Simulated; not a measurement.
# Eu2AsMn2F2, PBE +U: a self-consistent calculation at fixed positions

Program: an electronic-structure code (development build), plane waves with its own PAW datasets. The cell is a crystal's, with a point defect. It was generated, and needn't be a real material.

## Input

Lengths are in Å, energies in eV and positions fractional. Keys for the starting density, mixing and convergence are left out.

```yaml
crystal:
  lattice:
    - [4.000698, -0.018942, 0.006022]
    - [-0.018942, 4.134414, 0.00061]
    - [0.013271, 0.001344, 8.953361]
  atoms:
    - { symbol: Eu, position: [0.572522, 0.018271, 0.349259], spin: 7.0 }
    - { symbol: Eu, position: [0.033427, 0.489085, 0.656832], spin: 7.0 }
    - { symbol: As, position: [0.523364, 0.995896, 0.835374] }
    - { symbol: Mn, position: [0.994805, 0.031051, 0.998267], spin: 4.5 }
    - { symbol: Mn, position: [0.463284, 0.527394, 0.997913], spin: 4.5 }
    - { symbol: F, position: [0.513063, 0.510083, 0.511169] }
    - { symbol: F, position: [0.97868, 0.003698, 0.517478] }
kpoints:
  mp_grid: { grid: [5, 4, 2], shift: [0.0, 0.5, 0.0] }
magnetization:
  spin_polarized: true
scf:
  occupations: { method: fermi_dirac, width: 0.1261 }
hamiltonian:
  pseudopotentials: { kind: paw }
  xc: pbe
  hubbard:
    sites:
      - { species: Eu, l: f, u_eff: 5.18 }
      - { species: Mn, l: d, u_eff: 3.72 }
    projectors: all-electron-ortho-atomic
basis:
  ecutwfc: 420
```

## Result

- Free energy: -31806.0978 eV per cell, -4543.7283 eV per atom (its zero depends on the PAW datasets)
- Energy extrapolated to zero smearing: -31806.0712 eV per cell
- Valence electrons: 93
- k-points at the start of the run: 20
- Spin: collinear
- Total spin moment of the cell: about 14.1 μB

Electrons near each atom are the smooth valence density's integral over a sphere (radii in Å: Eu 1.40, As 1.40, Mn 1.40, F 0.96). The spheres may overlap, only waves up to 11 Å⁻¹ are summed, and the values aren't ionic charges. The spin moments are the program's own, from other spheres that don't overlap.

| Atom | Electrons | Spin moment, μB |
|---|---|---|
| Eu 1 | 14.85 | 6.61 |
| Eu 2 | 14.91 | 6.64 |
| As 3 | 14.38 | -0.02 |
| Mn 4 | 14.08 | 4.11 |
| Mn 5 | 14.02 | -4.17 |
| F 6 | 6.73 | -0.01 |
| F 7 | 6.75 | -0.01 |

Long-wave Fourier components of the smooth valence density, as its integral over the cell times exp(-iG·r), in electrons:

| h k l | d, Å | Re | Im |
|---|---|---|---|
| 0 0 1 | 8.953 | 4.48 | 14.2 |
| 0 0 2 | 4.477 | 22.1 | 9.34 |
| 0 1 0 | 4.134 | 11.9 | -1.95 |
| 1 0 0 | 4.001 | -10.4 | 3.49 |
| 0 1 1 | 3.754 | 4.79 | -7.93 |
| 0 1 -1 | 3.753 | 6.16 | 9.66 |
| 1 0 1 | 3.657 | -1.02 | 3.77 |
| 1 0 -1 | 3.648 | -10.0 | -12.4 |
| 0 1 2 | 3.038 | -4.00 | 27.5 |
| 0 1 -2 | 3.037 | -4.45 | -26.5 |
| 1 0 2 | 2.987 | -3.03 | -28.5 |
| 0 0 3 | 2.984 | 18.7 | 3.00 |
| 1 0 -2 | 2.979 | 10.9 | 24.3 |
| 1 -1 0 | 2.888 | 1.84 | 14.4 |

This state isn't known to be the ground state.
